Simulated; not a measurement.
# Sn4F10O2, PBE: a self-consistent calculation at fixed positions

Program: an electronic-structure code (development build), plane waves with its own PAW datasets. The cell is a slab in vacuum. It was generated, and needn't be a real material.

## Input

Lengths are in Å, energies in eV and positions fractional. Keys for the starting density, mixing and convergence are left out.

```yaml
crystal:
  lattice:
    - [5.689524, 0.0, 0.0]
    - [1.808233, 5.403392, 0.0]
    - [0.0, 0.0, 21.94485641]
  atoms:
    - { symbol: Sn, position: [0.32887, 0.335037, 0.59013725] }
    - { symbol: Sn, position: [0.129832, 0.126355, 0.46384386] }
    - { symbol: Sn, position: [0.713159, 0.761709, 0.52640973] }
    - { symbol: Sn, position: [0.525823, 0.53821, 0.35324172] }
    - { symbol: F, position: [0.500775, 0.524708, 0.53119711] }
    - { symbol: F, position: [0.96007, 0.955863, 0.52451811] }
    - { symbol: F, position: [0.729901, 0.759543, 0.62072145] }
    - { symbol: F, position: [0.735073, 0.735395, 0.43712871] }
    - { symbol: F, position: [0.62901, 0.257456, 0.6304837] }
    - { symbol: F, position: [0.226948, 0.830981, 0.42513569] }
    - { symbol: F, position: [0.821422, 0.225967, 0.42252576] }
    - { symbol: F, position: [0.22261, 0.667727, 0.63274031] }
    - { symbol: F, position: [0.168287, 0.192989, 0.64675828] }
    - { symbol: F, position: [0.296952, 0.2941, 0.40333459] }
    - { symbol: O, position: [0.437871, 0.02744, 0.52957632] }
    - { symbol: O, position: [0.035836, 0.432683, 0.52950132] }
kpoints:
  mp_grid: { grid: [4, 4, 1], shift: [0.5, 0.0, 0.0] }
magnetization:
  spin_polarized: false
scf:
  occupations: { method: fermi_dirac }
hamiltonian:
  pseudopotentials: { kind: paw }
  xc: pbe
basis:
  ecutwfc: 420
```

## Result

- Free energy: -33312.2568 eV per cell, -2082.0160 eV per atom (its zero depends on the PAW datasets)
- Energy extrapolated to zero smearing: -33312.1457 eV per cell
- Valence electrons: 138
- k-points at the start of the run: 8
- Spin: not polarised

Electrons near each atom are the smooth valence density's integral over a sphere (radii in Å: Sn 1.40, F 0.96, O 0.95). The spheres may overlap, only waves up to 11 Å⁻¹ are summed, and the values aren't ionic charges.

| Atom | Electrons |
|---|---|
| Sn 1 | 12.99 |
| Sn 2 | 12.94 |
| Sn 3 | 12.92 |
| Sn 4 | 11.76 |
| F 5 | 6.74 |
| F 6 | 6.75 |
| F 7 | 6.59 |
| F 8 | 6.71 |
| F 9 | 6.72 |
| F 10 | 6.79 |
| F 11 | 6.74 |
| F 12 | 6.60 |
| F 13 | 6.70 |
| F 14 | 6.69 |
| O 15 | 5.83 |
| O 16 | 5.65 |

Long-wave Fourier components of the smooth valence density, as its integral over the cell times exp(-iG·r), in electrons:

| h k l | d, Å | Re | Im |
|---|---|---|---|
| 0 0 1 | 21.945 | -116 | 8.21 |
| 0 0 2 | 10.972 | 62.7 | -11.6 |
| 0 0 3 | 7.315 | -9.94 | 8.18 |
| 0 0 4 | 5.486 | -17.5 | -0.22 |
| 0 1 0 | 5.403 | -6.72 | -5.23 |
| 1 0 0 | 5.395 | -10.8 | -8.20 |
| 0 1 1 | 5.247 | 4.82 | 5.63 |
| 0 1 -1 | 5.247 | -1.48 | 0.51 |
| 1 0 1 | 5.239 | 9.29 | 8.11 |
| 1 0 -1 | 5.239 | 2.21 | 2.91 |
| 0 1 2 | 4.848 | 6.91 | 2.69 |
| 0 1 -2 | 4.848 | 11.9 | 1.70 |
| 1 0 2 | 4.842 | 2.33 | 1.74 |
| 1 0 -2 | 4.842 | 8.69 | 0.00 |

This state isn't known to be the ground state.
